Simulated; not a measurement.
# Co2Fe2, PBE: a self-consistent calculation at fixed positions

Program: an electronic-structure code (development build), plane waves with its own PAW datasets. The cell is disordered. It was generated, and needn't be a real material.

## Input

Lengths are in Å, energies in eV and positions fractional. Keys for the starting density, mixing and convergence are left out.

```yaml
crystal:
  lattice:
    - [3.892018, -0.053698, -0.405978]
    - [0.732237, 3.461069, -0.493331]
    - [0.671171, -0.020369, 3.575881]
  atoms:
    - { symbol: Co, position: [0.688257, 0.828789, 0.759414] }
    - { symbol: Co, position: [0.264021, 0.746354, 0.370767] }
    - { symbol: Fe, position: [0.787216, 0.255062, 0.333012] }
    - { symbol: Fe, position: [0.182116, 0.357857, 0.838537] }
kpoints:
  mp_grid: { grid: [5, 5, 5], shift: [0.5, 0.5, 0.0] }
magnetization:
  spin_polarized: false
scf:
  occupations: { method: fermi_dirac }
  lower_state_search: "off"
hamiltonian:
  pseudopotentials: { kind: paw }
  xc: pbe
basis:
  ecutwfc: 420
```

## Result

- Free energy: -19210.4724 eV per cell, -4802.6181 eV per atom (its zero depends on the PAW datasets)
- Energy extrapolated to zero smearing: -19210.2896 eV per cell
- Valence electrons: 66
- k-points at the start of the run: 63
- Spin: not polarised

Electrons near each atom are the smooth valence density's integral over a sphere (radii in Å: Co 1.39, Fe 1.40). The spheres may overlap, only waves up to 11 Å⁻¹ are summed, and the values aren't ionic charges.

| Atom | Electrons |
|---|---|
| Co 1 | 16.92 |
| Co 2 | 16.94 |
| Fe 3 | 15.85 |
| Fe 4 | 15.87 |

Long-wave Fourier components of the smooth valence density, as its integral over the cell times exp(-iG·r), in electrons:

| h k l | d, Å | Re | Im |
|---|---|---|---|
| 1 0 0 | 3.809 | 1.79 | -0.18 |
| 0 0 1 | 3.599 | -8.25 | 3.51 |
| 0 1 0 | 3.470 | -2.05 | 3.39 |
| 1 1 0 | 2.894 | 0.00 | 0.35 |
| 1 0 1 | 2.766 | -0.66 | -3.74 |
| 0 1 -1 | 2.667 | 1.15 | -7.00 |
| 1 0 -1 | 2.488 | 3.74 | 0.60 |
| 0 1 1 | 2.357 | -6.24 | -5.63 |
| 1 -1 0 | 2.328 | -8.93 | 20.0 |
| 1 1 -1 | 2.280 | -11.5 | 36.8 |
| 1 1 1 | 2.231 | -22.5 | -30.2 |
| 1 -1 1 | 2.100 | 1.53 | 27.1 |
| 2 0 0 | 1.905 | -27.8 | -7.19 |
| 2 1 0 | 1.845 | 3.48 | -2.96 |

This state isn't known to be the ground state.
